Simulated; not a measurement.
# CoPt2Cr, PBEsol with spin-orbit coupling: a self-consistent calculation at fixed positions

Program: an electronic-structure code (development build), plane waves with its own PAW datasets. The cell is strained, with displaced atoms. It was generated, and needn't be a real material.

## Input

Lengths are in Å, energies in eV and positions fractional. Keys for the starting density, mixing and convergence are left out.

```yaml
crystal:
  lattice:
    - [3.809542, 0.013776, -0.005846]
    - [0.013776, 3.782065, -0.008885]
    - [-0.005735, -0.008715, 3.753836]
  atoms:
    - { symbol: Co, position: [0.455025, 0.542929, 0.974019] }
    - { symbol: Pt, position: [0.016866, 0.505318, 0.520657] }
    - { symbol: Pt, position: [0.471052, 0.002899, 0.362813] }
    - { symbol: Cr, position: [0.991703, 0.974569, 0.992762] }
kpoints:
  mp_grid: { grid: [5, 5, 5], shift: [0.5, 0.5, 0.5] }
magnetization:
  noncollinear: true
  spin_orbit: true
scf:
  occupations: { method: fermi_dirac }
hamiltonian:
  pseudopotentials: { kind: paw_fr }
  xc: pbesol
basis:
  ecutwfc: 420
```

## Result

- Free energy: -33277.1198 eV per cell, -8319.2799 eV per atom (its zero depends on the PAW datasets)
- Energy extrapolated to zero smearing: -33277.0060 eV per cell
- Valence electrons: 67
- k-points at the start of the run: 63
- Spin: spinor wavefunctions, with every site's spin moment under 0.01 μB

Electrons near each atom are the smooth valence density's integral over a sphere (radii in Å: Co 1.39, Pt 1.40, Cr 1.40). The spheres may overlap, only waves up to 11 Å⁻¹ are summed, and the values aren't ionic charges.

| Atom | Electrons |
|---|---|
| Co 1 | 17.21 |
| Pt 2 | 17.22 |
| Pt 3 | 17.38 |
| Cr 4 | 13.88 |

Long-wave Fourier components of the smooth valence density, as its integral over the cell times exp(-iG·r), in electrons:

| h k l | d, Å | Re | Im |
|---|---|---|---|
| 1 0 0 | 3.809 | -2.56 | -7.08 |
| 0 1 0 | 3.782 | -2.89 | 5.64 |
| 0 0 1 | 3.754 | 3.28 | -5.35 |
| 1 1 0 | 2.694 | 1.20 | 1.74 |
| 1 0 -1 | 2.678 | -5.29 | -7.66 |
| 1 -1 0 | 2.674 | -0.38 | 4.06 |
| 0 1 -1 | 2.671 | 1.31 | 14.3 |
| 1 0 1 | 2.670 | -6.62 | 6.26 |
| 0 1 1 | 2.658 | -0.22 | -5.70 |
| 1 1 -1 | 2.194 | 30.3 | -5.13 |
| 1 1 1 | 2.183 | 27.8 | 7.90 |
| 1 -1 1 | 2.179 | 25.5 | 11.1 |
| 1 -1 -1 | 2.177 | 29.5 | -1.25 |
| 2 0 0 | 1.905 | 24.9 | 6.39 |

A later search on this cell and these settings reached a state 48 meV per atom lower, so the state above isn't the ground state.
